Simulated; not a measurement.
# AlGeH4, PBE: a self-consistent calculation at fixed positions

Program: an electronic-structure code (development build), plane waves with its own PAW datasets. The system is an isolated atom, molecule or cluster in a periodic box.

## Input

Lengths are in Å, energies in eV and positions fractional. Keys for the starting density, mixing and convergence are left out.

```yaml
crystal:
  lattice:
    - [12.554545, 0.0, 0.0]
    - [0.0, 12.291758, 0.0]
    - [0.0, 0.0, 12.523196]
  atoms:
    - { symbol: Al, position: [0.542238401, 0.511969273, 0.591545945] }
    - { symbol: Ge, position: [0.476291563, 0.410400291, 0.440795215], spin: 1.0 }
    - { symbol: H, position: [0.495849891, 0.623062392, 0.623999179] }
    - { symbol: H, position: [0.632385498, 0.46626336, 0.655581507] }
    - { symbol: H, position: [0.479470841, 0.48401802, 0.344418493] }
    - { symbol: H, position: [0.367614502, 0.376937608, 0.466443383] }
kpoints:
  mp_grid: { grid: [1, 1, 1], shift: [0.0, 0.0, 0.0] }
magnetization:
  spin_polarized: true
scf:
  occupations: { method: fermi_dirac }
hamiltonian:
  pseudopotentials: { kind: paw }
  xc: pbe
basis:
  ecutwfc: 420
```

## Result

- Free energy: -4892.6810 eV per cell, -815.4468 eV per atom (its zero depends on the PAW datasets)
- Energy extrapolated to zero smearing: -4892.6798 eV per cell
- Valence electrons: 21
- k-points at the start of the run: 1
- Spin: collinear
- Total spin moment of the cell: about 1.0 μB

Electrons near each atom are the smooth valence density's integral over a sphere (radii in Å: Al 1.40, Ge 1.40, H 0.66). The spheres may overlap, only waves up to 11 Å⁻¹ are summed, and the values aren't ionic charges. The spin moments are the program's own, from other spheres that don't overlap.

| Atom | Electrons | Spin moment, μB |
|---|---|---|
| Al 1 | 2.36 | 0.00 |
| Ge 2 | 13.31 | 0.04 |
| H 3 | 0.70 | 0.03 |
| H 4 | 0.72 | 0.00 |
| H 5 | 0.69 | 0.01 |
| H 6 | 0.72 | 0.01 |

Long-wave Fourier components of the smooth valence density, as its integral over the cell times exp(-iG·r), in electrons:

| h k l | d, Å | Re | Im |
|---|---|---|---|
| 1 0 0 | 12.555 | -19.3 | -1.46 |
| 0 0 1 | 12.523 | -17.7 | -2.99 |
| 0 1 0 | 12.292 | -17.5 | -7.37 |
| 1 0 1 | 8.866 | 14.4 | 4.93 |
| 1 0 -1 | 8.866 | 18.4 | -1.49 |
| 1 1 0 | 8.783 | 14.8 | 7.76 |
| 1 -1 0 | 8.783 | 17.5 | -5.83 |
| 0 1 1 | 8.772 | 11.4 | 9.24 |
| 0 1 -1 | 8.772 | 17.9 | 4.37 |
| 1 1 1 | 7.191 | -7.41 | -9.59 |
| 1 1 -1 | 7.191 | -17.2 | -5.50 |
| 1 -1 1 | 7.191 | -16.3 | 1.76 |
| 1 -1 -1 | 7.191 | -13.5 | 8.37 |
| 2 0 0 | 6.277 | 15.4 | 2.93 |

This state isn't known to be the ground state.
